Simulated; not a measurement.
# O3Co2Sr, r2SCAN: a self-consistent calculation at fixed positions

Program: an electronic-structure code (development build), plane waves with its own PAW datasets. The cell is a known structure type with other elements put in, at an estimated volume. It was generated, and needn't be a real material.

## Input

Lengths are in Å, energies in eV and positions fractional. Keys for the starting density, mixing and convergence are left out.

```yaml
crystal:
  lattice:
    - [3.92437457, 0.0, 0.0]
    - [1.96218779, -5.77126634, 0.0]
    - [0.0, 0.0, -3.48644778]
  atoms:
    - { symbol: O, position: [0.5, 0.0, 0.0] }
    - { symbol: Co, position: [0.3342, 0.3316, 0.0], spin: 3.0 }
    - { symbol: Co, position: [0.6658, 0.6684, 0.0], spin: 3.0 }
    - { symbol: O, position: [0.1699, 0.6602, 0.0] }
    - { symbol: O, position: [0.8301, 0.3398, 0.0] }
    - { symbol: Sr, position: [0.0, 0.0, 0.5] }
kpoints:
  mp_grid: { grid: [5, 3, 5], shift: [0.5, 0.0, 0.0] }
magnetization:
  spin_polarized: true
scf:
  occupations: { method: cold, width: 0.1616 }
hamiltonian:
  pseudopotentials: { kind: paw }
  xc: r2scan
basis:
  ecutwfc: 500
```

## Result

- Free energy: -15526.0571 eV per cell, -2587.6762 eV per atom (its zero depends on the PAW datasets)
- Energy extrapolated to zero smearing: -15526.0559 eV per cell
- Valence electrons: 62
- k-points at the start of the run: 38 (the crystal's symmetry wasn't imposed)
- Spin: collinear
- Total spin moment of the cell: about 4.8 μB

Electrons near each atom are the smooth valence density's integral over a sphere (radii in Å: O 0.95, Co 1.39, Sr 1.40). The spheres may overlap, only waves up to 11 Å⁻¹ are summed, and the values aren't ionic charges. The spin moments are the program's own, from other spheres that don't overlap.

| Atom | Electrons | Spin moment, μB |
|---|---|---|
| O 1 | 5.75 | 0.09 |
| Co 2 | 17.07 | 1.73 |
| Co 3 | 16.99 | 2.36 |
| O 4 | 5.76 | 0.17 |
| O 5 | 5.74 | 0.14 |
| Sr 6 | 8.13 | 0.00 |

Long-wave Fourier components of the smooth valence density, as its integral over the cell times exp(-iG·r), in electrons:

| h k l | d, Å | Re | Im |
|---|---|---|---|
| 0 1 0 | 5.771 | -7.72 | -0.05 |
| 1 1 0 | 3.716 | -8.15 | 0.06 |
| 1 0 0 | 3.716 | -8.15 | -0.03 |
| 0 0 1 | 3.486 | 35.8 | 0.00 |
| 0 1 1 | 2.984 | -17.0 | -0.03 |
| 0 1 -1 | 2.984 | -17.0 | -0.03 |
| 0 2 0 | 2.886 | -7.61 | 0.06 |
| 1 2 0 | 2.747 | 15.2 | 0.00 |
| 1 -1 0 | 2.747 | 15.3 | -0.01 |
| 1 1 1 | 2.542 | -15.3 | 0.02 |
| 1 1 -1 | 2.542 | -15.3 | 0.02 |
| 1 0 1 | 2.542 | -15.4 | -0.02 |
| 1 0 -1 | 2.542 | -15.4 | -0.02 |
| 0 2 1 | 2.223 | -13.3 | 0.02 |

This state isn't known to be the ground state.
